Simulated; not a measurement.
# Sr2ZnN2, r2SCAN: a self-consistent calculation at fixed positions

Program: an electronic-structure code (development build), plane waves with its own PAW datasets. The cell is strained, with displaced atoms. It was generated, and needn't be a real material.

## Input

Lengths are in Å, energies in eV and positions fractional. Keys for the starting density, mixing and convergence are left out.

```yaml
crystal:
  lattice:
    - [-0.003601, 3.915186, 0.002173]
    - [3.920189, -0.003601, 0.004144]
    - [1.951345, 1.952148, -6.598142]
  atoms:
    - { symbol: Sr, position: [0.329762, 0.303931, 0.335543] }
    - { symbol: Sr, position: [0.669332, 0.661349, 0.694447] }
    - { symbol: Zn, position: [0.966173, 0.985057, 0.013875] }
    - { symbol: "N", position: [0.155719, 0.141635, 0.717955] }
    - { symbol: "N", position: [0.865407, 0.857658, 0.286029] }
kpoints:
  mp_grid: { grid: [5, 5, 3], shift: [0.0, 0.0, 0.5] }
magnetization:
  spin_polarized: false
scf:
  occupations: { method: fermi_dirac, width: 0.034 }
  lower_state_search: "off"
hamiltonian:
  pseudopotentials: { kind: paw }
  xc: r2scan
basis:
  ecutwfc: 500
```

## Result

- Free energy: -11208.8824 eV per cell, -2241.7765 eV per atom (its zero depends on the PAW datasets)
- Energy extrapolated to zero smearing: -11208.8824 eV per cell
- Valence electrons: 42
- k-points at the start of the run: 38
- Spin: not polarised

Electrons near each atom are the smooth valence density's integral over a sphere (radii in Å: Sr 1.40, Zn 1.40, N 1.02). The spheres may overlap, only waves up to 11 Å⁻¹ are summed, and the values aren't ionic charges.

| Atom | Electrons |
|---|---|
| Sr 1 | 8.08 |
| Sr 2 | 8.05 |
| Zn 3 | 11.83 |
| N 4 | 4.71 |
| N 5 | 4.78 |

Long-wave Fourier components of the smooth valence density, as the integral over the cell of the density times exp(-iG·r), in electrons:

| h k l | d, Å | Re | Im |
|---|---|---|---|
| 0 0 1 | 6.601 | 1.81 | -0.26 |
| 0 1 0 | 3.760 | 9.55 | 0.32 |
| 0 1 1 | 3.756 | 7.28 | -0.08 |
| 1 0 0 | 3.755 | 8.62 | 1.61 |
| 1 0 1 | 3.752 | 7.86 | 1.39 |
| 0 0 2 | 3.301 | -5.01 | -0.13 |
| 0 1 -1 | 2.930 | 10.9 | 3.24 |
| 1 0 -1 | 2.927 | 10.7 | 3.66 |
| 0 1 2 | 2.924 | 10.9 | -1.23 |
| 1 0 2 | 2.924 | 11.0 | -0.77 |
| 1 -1 0 | 2.773 | 22.7 | -0.37 |
| 1 1 1 | 2.768 | 22.5 | 1.40 |
| 1 -1 1 | 2.557 | 2.87 | 1.04 |
| 1 -1 -1 | 2.556 | 3.16 | 1.68 |

This state isn't known to be the ground state.
